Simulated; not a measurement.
# Ce2As2Cd2O2, a composed functional +U: a self-consistent calculation at fixed positions

Program: an electronic-structure code (development build), plane waves with its own PAW datasets. The cell is strained, with displaced atoms. It was generated, and needn't be a real material.

## Input

Lengths are in Å, energies in eV and positions fractional. Keys for the starting density, mixing and convergence are left out.

```yaml
crystal:
  lattice:
    - [4.154416, 0.001563, -0.001641]
    - [0.001563, 4.152512, 0.002398]
    - [-0.003591, 0.005249, 9.092661]
  atoms:
    - { symbol: Ce, position: [0.275984, 0.238326, 0.12088] }
    - { symbol: Ce, position: [0.695439, 0.7624, 0.849352] }
    - { symbol: As, position: [0.232968, 0.249844, 0.691962] }
    - { symbol: As, position: [0.725834, 0.742866, 0.291686] }
    - { symbol: Cd, position: [0.764307, 0.230499, 0.482427] }
    - { symbol: Cd, position: [0.239232, 0.745, 0.507534] }
    - { symbol: O, position: [0.758987, 0.224451, 0.986097] }
    - { symbol: O, position: [0.253724, 0.761539, 0.981501] }
kpoints:
  mp_grid: { grid: [4, 4, 2], shift: [0.0, 0.0, 0.5] }
magnetization:
  spin_polarized: false
scf:
  occupations: { method: cold, width: 0.0772 }
hamiltonian:
  pseudopotentials: { kind: paw }
  xc: { exchange: r2scan, correlation: pbesol }
  hubbard:
    projectors: all-electron-ortho-atomic
    sites: [{ species: Ce, l: f, u_eff: 6.83 }]
basis:
  ecutwfc: 500
```

## Result

- Free energy: -40638.7429 eV per cell, -5079.8429 eV per atom (its zero depends on the PAW datasets)
- Energy extrapolated to zero smearing: -40638.7403 eV per cell
- Valence electrons: 106
- k-points at the start of the run: 16
- Spin: not polarised

Electrons near each atom are the smooth valence density's integral over a sphere (radii in Å: Ce 1.40, As 1.40, Cd 1.40, O 0.95). The spheres may overlap, only waves up to 11 Å⁻¹ are summed, and the values aren't ionic charges.

| Atom | Electrons |
|---|---|
| Ce 1 | 9.23 |
| Ce 2 | 9.29 |
| As 3 | 14.23 |
| As 4 | 14.18 |
| Cd 5 | 18.84 |
| Cd 6 | 18.85 |
| O 7 | 5.74 |
| O 8 | 5.76 |

Eigenvalues of the Hubbard occupation matrices (for one spin):

- Ce 1 4f: 0.01 0.01 0.01 0.01 0.01 0.01 0.49
- Ce 2 4f: 0.01 0.01 0.01 0.01 0.01 0.02 0.46

Long-wave Fourier components of the smooth valence density, as its integral over the cell times exp(-iG·r), in electrons:

| h k l | d, Å | Re | Im |
|---|---|---|---|
| 0 0 1 | 9.093 | -21.1 | 0.84 |
| 0 0 2 | 4.546 | 21.0 | 1.81 |
| 1 0 0 | 4.154 | -1.31 | -0.41 |
| 0 1 0 | 4.152 | 3.21 | 0.15 |
| 1 0 -1 | 3.780 | -19.5 | -1.53 |
| 0 1 1 | 3.779 | 10.7 | 0.58 |
| 1 0 1 | 3.778 | 11.2 | 1.99 |
| 0 1 -1 | 3.776 | -9.58 | -0.38 |
| 1 0 -2 | 3.068 | 28.1 | -1.04 |
| 0 1 2 | 3.068 | -14.7 | -2.25 |
| 1 0 2 | 3.066 | -21.6 | -5.11 |
| 0 1 -2 | 3.064 | 19.8 | -2.99 |
| 0 0 3 | 3.031 | -8.62 | 0.65 |
| 1 1 0 | 2.938 | 7.35 | -1.98 |

This state isn't known to be the ground state.
